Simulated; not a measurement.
# ZrN, a composed functional: a self-consistent calculation at fixed positions

Program: an electronic-structure code (development build), plane waves with its own PAW datasets. The cell matches entry 4303945 of the Crystallography Open Database, at 1.023 times its volume per atom.

## Input

Lengths are in Å, energies in eV and positions fractional. Keys for the starting density, mixing and convergence are left out.

```yaml
crystal:
  lattice:
    - [0.0, 2.30145818, 2.30145818]
    - [2.30145818, 0.0, 2.30145818]
    - [2.30145818, 2.30145818, 0.0]
  atoms:
    - { symbol: Zr, position: [0.0, 0.0, 0.0] }
    - { symbol: "N", position: [0.5, 0.5, 0.5] }
kpoints:
  mp_grid: { grid: [7, 7, 7], shift: [0.0, 0.0, 0.0] }
magnetization:
  spin_polarized: false
scf:
  occupations: { method: fermi_dirac }
  lower_state_search: "off"
hamiltonian:
  pseudopotentials: { kind: paw }
  xc: { exchange: { rpw86: 0.69, slater: 0.31 }, correlation: pbe }
basis:
  ecutwfc: 420
```

## Result

- Free energy: -4549.7136 eV per cell, -2274.8568 eV per atom (its zero depends on the PAW datasets)
- Energy extrapolated to zero smearing: -4549.7005 eV per cell
- Valence electrons: 17
- k-points at the start of the run: 20
- Spin: not polarised

Electrons near each atom are the smooth valence density's integral over a sphere (radii in Å: Zr 1.40, N 1.02). The spheres may overlap, only waves up to 11 Å⁻¹ are summed, and the values aren't ionic charges.

| Atom | Electrons |
|---|---|
| Zr 1 | 10.32 |
| N 2 | 4.96 |

Long-wave Fourier components of the smooth valence density, as its integral over the cell times exp(-iG·r), in electrons:

| h k l | d, Å | Re | Im |
|---|---|---|---|
| 0 0 1 | 2.658 | 2.00 | 0.00 |
| 0 1 0 | 2.658 | 2.00 | 0.00 |
| 1 0 0 | 2.658 | 2.00 | 0.00 |
| 1 1 1 | 2.658 | 2.00 | 0.00 |
| 0 1 1 | 2.301 | 6.70 | 0.00 |
| 1 0 1 | 2.301 | 6.70 | 0.00 |
| 1 1 0 | 2.301 | 6.70 | 0.00 |
| 0 1 -1 | 1.627 | 3.17 | 0.00 |
| 1 0 -1 | 1.627 | 3.17 | 0.00 |
| 1 1 2 | 1.627 | 3.17 | 0.00 |
| 1 -1 0 | 1.627 | 3.17 | 0.00 |
| 1 2 1 | 1.627 | 3.17 | 0.00 |
| 2 1 1 | 1.627 | 3.17 | 0.00 |
| 1 1 -1 | 1.388 | 0.24 | 0.00 |

This state isn't known to be the ground state.
